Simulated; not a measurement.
# B2Au3Cd, a composed functional: a self-consistent calculation at fixed positions

Program: an electronic-structure code (development build), plane waves with its own PAW datasets. The cell is a known structure type with other elements put in, at an estimated volume, with no exact symmetry. It was generated, and needn't be a real material.

## Input

Lengths are in Å, energies in eV and positions fractional. Keys for the starting density, mixing and convergence are left out.

```yaml
crystal:
  lattice:
    - [6.04057884, -0.04068011, 0.08026092]
    - [-3.05551922, 5.17963473, 0.04884212]
    - [0.04508136, 0.05770654, 3.33474088]
  atoms:
    - { symbol: B, position: [0.384996, 0.677888, 0.963303] }
    - { symbol: B, position: [0.726838, 0.320343, 0.922406] }
    - { symbol: Au, position: [0.48459, 0.019847, 0.493936] }
    - { symbol: Au, position: [0.492907, 0.500255, 0.522629] }
    - { symbol: Au, position: [0.020746, 0.552643, 0.538263] }
    - { symbol: Cd, position: [0.027074, 0.97019, 0.001324] }
kpoints:
  mp_grid: { grid: [4, 4, 5], shift: [0.0, 0.0, 0.0] }
magnetization:
  spin_polarized: false
scf:
  occupations: { method: fermi_dirac, width: 0.0234 }
  lower_state_search: "off"
hamiltonian:
  pseudopotentials: { kind: paw }
  xc: { exchange: { rpbe: 0.42, b88: 0.58 }, correlation: pbe }
basis:
  ecutwfc: 420
```

## Result

- Free energy: -48115.6298 eV per cell, -8019.2716 eV per atom (its zero depends on the PAW datasets)
- Energy extrapolated to zero smearing: -48115.6279 eV per cell
- Valence electrons: 83
- k-points at the start of the run: 42
- Spin: not polarised

Electrons near each atom are the smooth valence density's integral over a sphere (radii in Å: B 1.15, Au 1.40, Cd 1.40). The spheres may overlap, only waves up to 11 Å⁻¹ are summed, and the values aren't ionic charges.

| Atom | Electrons |
|---|---|
| B 1 | 2.56 |
| B 2 | 2.67 |
| Au 3 | 17.92 |
| Au 4 | 17.88 |
| Au 5 | 18.00 |
| Cd 6 | 18.56 |

Long-wave Fourier components of the smooth valence density, as its integral over the cell times exp(-iG·r), in electrons:

| h k l | d, Å | Re | Im |
|---|---|---|---|
| 1 -1 0 | 5.244 | -1.62 | -11.1 |
| 1 0 0 | 5.179 | -1.06 | -6.48 |
| 0 1 0 | 5.157 | -0.25 | 6.38 |
| 0 0 1 | 3.332 | -20.5 | 5.39 |
| 2 -1 0 | 3.019 | 1.28 | -6.78 |
| 1 -2 0 | 3.006 | 1.18 | -6.59 |
| 1 1 0 | 2.969 | 5.23 | 5.33 |
| 1 0 1 | 2.856 | 23.1 | 2.10 |
| 0 1 1 | 2.844 | 21.3 | -4.66 |
| 1 -1 1 | 2.820 | 21.6 | -1.25 |
| 1 -1 -1 | 2.805 | 20.7 | 1.29 |
| 0 1 -1 | 2.755 | 22.0 | 5.26 |
| 1 0 -1 | 2.752 | 22.5 | -0.10 |
| 2 -2 0 | 2.622 | 37.5 | 1.81 |

This state isn't known to be the ground state.
